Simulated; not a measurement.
# In2, a composed functional: a self-consistent calculation at fixed positions

Program: an electronic-structure code (development build), plane waves with its own PAW datasets. The cell is a known structure type with other elements put in, at an estimated volume. It was generated, and needn't be a real material.

## Input

Lengths are in Å, energies in eV and positions fractional. Keys for the starting density, mixing and convergence are left out.

```yaml
crystal:
  lattice:
    - [3.246345, 0.0, 0.0]
    - [-1.623173, 2.81142, 0.0]
    - [0.0, 0.0, 6.037959]
  atoms:
    - { symbol: In, position: [0.33333, 0.66667, 0.25] }
    - { symbol: In, position: [0.66666, 0.33333, 0.75] }
kpoints:
  mp_grid: { grid: [6, 6, 3], shift: [0.0, 0.0, 0.5] }
magnetization:
  spin_polarized: false
scf:
  occupations: { method: fermi_dirac }
  lower_state_search: "off"
hamiltonian:
  pseudopotentials: { kind: paw }
  xc:
    exchange: { pbe: { weight: 1.0, kappa: 1.043, mu: 0.2107 } }
    correlation: { pbe: { weight: 1.0, beta: 0.0345 } }
basis:
  ecutwfc: 420
```

## Result

- Free energy: -11220.2286 eV per cell, -5610.1143 eV per atom (its zero depends on the PAW datasets)
- Energy extrapolated to zero smearing: -11220.2137 eV per cell
- Valence electrons: 26
- k-points at the start of the run: 14
- Spin: not polarised

Electrons near each atom are the smooth valence density's integral over a sphere (radii in Å: In 1.40). The spheres may overlap, only waves up to 11 Å⁻¹ are summed, and the values aren't ionic charges.

| Atom | Electrons |
|---|---|
| In 1 | 11.38 |
| In 2 | 11.38 |

Long-wave Fourier components of the smooth valence density, as its integral over the cell times exp(-iG·r), in electrons:

| h k l | d, Å | Re | Im |
|---|---|---|---|
| 0 0 2 | 3.019 | -15.2 | 0.00 |
| 0 1 0 | 2.811 | -7.09 | 0.00 |
| 1 0 0 | 2.811 | -7.09 | 0.00 |
| 1 -1 0 | 2.811 | -7.09 | 0.00 |
| 0 1 1 | 2.549 | 11.1 | 0.00 |
| 0 1 -1 | 2.549 | -11.1 | 0.00 |
| 1 0 1 | 2.549 | -11.1 | 0.00 |
| 1 0 -1 | 2.549 | 11.1 | 0.00 |
| 1 -1 1 | 2.549 | 11.1 | 0.00 |
| 1 -1 -1 | 2.549 | -11.1 | 0.00 |
| 0 1 2 | 2.057 | 4.95 | 0.00 |
| 0 1 -2 | 2.057 | 4.95 | 0.00 |
| 1 0 2 | 2.057 | 4.95 | 0.00 |
| 1 0 -2 | 2.057 | 4.95 | 0.00 |

This state isn't known to be the ground state.
